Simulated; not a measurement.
# B3BiO6, r2SCAN: a self-consistent calculation at fixed positions

Program: an electronic-structure code (development build), plane waves with its own PAW datasets. The cell is disordered. It was generated, and needn't be a real material.

## Input

Lengths are in Å, energies in eV and positions fractional. Keys for the starting density, mixing and convergence are left out.

```yaml
crystal:
  lattice:
    - [5.339843, 0.308488, -1.018574]
    - [0.39672, 5.096462, 0.241251]
    - [-0.515102, -0.369934, 4.454535]
  atoms:
    - { symbol: B, position: [0.605126, 0.687394, 0.97531] }
    - { symbol: B, position: [0.270585, 0.47033, 0.019113] }
    - { symbol: B, position: [0.945738, 0.833722, 0.838824] }
    - { symbol: Bi, position: [0.747372, 0.392465, 0.523343] }
    - { symbol: O, position: [0.00606, 0.732754, 0.360085] }
    - { symbol: O, position: [0.311306, 0.994168, 0.032212] }
    - { symbol: O, position: [0.356625, 0.845706, 0.493281] }
    - { symbol: O, position: [0.22819, 0.380184, 0.477322] }
    - { symbol: O, position: [0.9915, 0.178361, 0.130898] }
    - { symbol: O, position: [0.666892, 0.913292, 0.386323] }
kpoints:
  mp_grid: { grid: [4, 4, 4], shift: [0.0, 0.0, 0.0] }
magnetization:
  spin_polarized: false
scf:
  occupations: { method: cold, width: 0.0336 }
  lower_state_search: "off"
hamiltonian:
  pseudopotentials: { kind: paw }
  xc: r2scan
basis:
  ecutwfc: 500
```

## Result

- Free energy: -16260.6172 eV per cell, -1626.0617 eV per atom (its zero depends on the PAW datasets)
- Energy extrapolated to zero smearing: -16260.6169 eV per cell
- Valence electrons: 60
- k-points at the start of the run: 36
- Spin: not polarised

Electrons near each atom are the smooth valence density's integral over a sphere (radii in Å: B 1.15, Bi 1.40, O 0.95). The spheres may overlap, only waves up to 11 Å⁻¹ are summed, and the values aren't ionic charges.

| Atom | Electrons |
|---|---|
| B 1 | 2.08 |
| B 2 | 1.94 |
| B 3 | 2.01 |
| Bi 4 | 12.44 |
| O 5 | 5.30 |
| O 6 | 5.29 |
| O 7 | 5.23 |
| O 8 | 5.32 |
| O 9 | 5.33 |
| O 10 | 5.39 |

Long-wave Fourier components of the smooth valence density, as the integral over the cell of the density times exp(-iG·r), in electrons:

| h k l | d, Å | Re | Im |
|---|---|---|---|
| 1 0 0 | 5.155 | 3.29 | 1.55 |
| 0 1 0 | 5.078 | 0.10 | 0.42 |
| 0 0 1 | 4.289 | -14.4 | -9.83 |
| 1 0 -1 | 3.925 | 3.33 | -4.27 |
| 1 1 0 | 3.848 | -0.42 | -9.14 |
| 1 -1 0 | 3.425 | -5.30 | -1.70 |
| 0 1 -1 | 3.288 | 7.68 | 3.50 |
| 0 1 1 | 3.265 | 10.2 | -5.72 |
| 1 1 -1 | 3.258 | -1.74 | -5.61 |
| 1 -1 -1 | 2.972 | 4.05 | 2.22 |
| 1 0 1 | 2.898 | 1.39 | -10.3 |
| 1 1 1 | 2.585 | 1.77 | -0.84 |
| 2 0 0 | 2.578 | -8.16 | 1.98 |
| 2 0 -1 | 2.576 | 11.6 | 6.68 |

This state isn't known to be the ground state.
